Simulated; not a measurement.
# Hg3Tl, PBE: a self-consistent calculation at fixed positions

Program: an electronic-structure code (development build), plane waves with its own PAW datasets. The cell is strained, with displaced atoms. It was generated, and needn't be a real material.

## Input

Lengths are in Å, energies in eV and positions fractional. Keys for the starting density, mixing and convergence are left out.

```yaml
crystal:
  lattice:
    - [4.611941, -0.059203, -0.020607]
    - [-0.059203, 4.562016, 0.01286]
    - [-0.020607, 0.01286, 4.555984]
  atoms:
    - { symbol: Hg, position: [0.019183, 0.470789, 0.515493] }
    - { symbol: Hg, position: [0.49893, 0.990635, 0.510305] }
    - { symbol: Hg, position: [0.51445, 0.500294, 0.013944] }
    - { symbol: Tl, position: [0.005208, 0.016377, 0.995739] }
kpoints:
  mp_grid: { grid: [4, 4, 4], shift: [0.0, 0.0, 0.0] }
magnetization:
  spin_polarized: false
scf:
  occupations: { method: fermi_dirac }
  lower_state_search: "off"
hamiltonian:
  pseudopotentials: { kind: paw }
  xc: pbe
basis:
  ecutwfc: 420
```

## Result

- Free energy: -52884.1554 eV per cell, -13221.0388 eV per atom (its zero depends on the PAW datasets)
- Energy extrapolated to zero smearing: -52884.1280 eV per cell
- Valence electrons: 73
- k-points at the start of the run: 36
- Spin: not polarised

Electrons near each atom are the smooth valence density's integral over a sphere (radii in Å: Hg 1.40, Tl 1.40). The spheres may overlap, only waves up to 11 Å⁻¹ are summed, and the values aren't ionic charges.

| Atom | Electrons |
|---|---|
| Hg 1 | 18.56 |
| Hg 2 | 18.55 |
| Hg 3 | 18.55 |
| Tl 4 | 11.29 |

Long-wave Fourier components of the smooth valence density, as its integral over the cell times exp(-iG·r), in electrons:

| h k l | d, Å | Re | Im |
|---|---|---|---|
| 1 0 0 | 4.611 | -6.54 | -0.90 |
| 0 1 0 | 4.561 | -6.29 | -2.94 |
| 0 0 1 | 4.556 | -6.43 | 1.45 |
| 1 -1 0 | 3.285 | -5.29 | 4.05 |
| 1 0 -1 | 3.255 | -5.87 | 0.86 |
| 0 1 1 | 3.232 | -5.82 | 1.84 |
| 1 0 1 | 3.226 | -5.30 | 4.40 |
| 0 1 -1 | 3.214 | -6.22 | -0.05 |
| 1 1 0 | 3.201 | -5.85 | -3.91 |
| 1 -1 -1 | 2.678 | 39.6 | -1.93 |
| 1 -1 1 | 2.652 | 38.2 | -7.05 |
| 1 1 -1 | 2.622 | 38.6 | 2.20 |
| 1 1 1 | 2.616 | 38.6 | -2.97 |
| 2 0 0 | 2.305 | 32.9 | -4.18 |

This state isn't known to be the ground state.
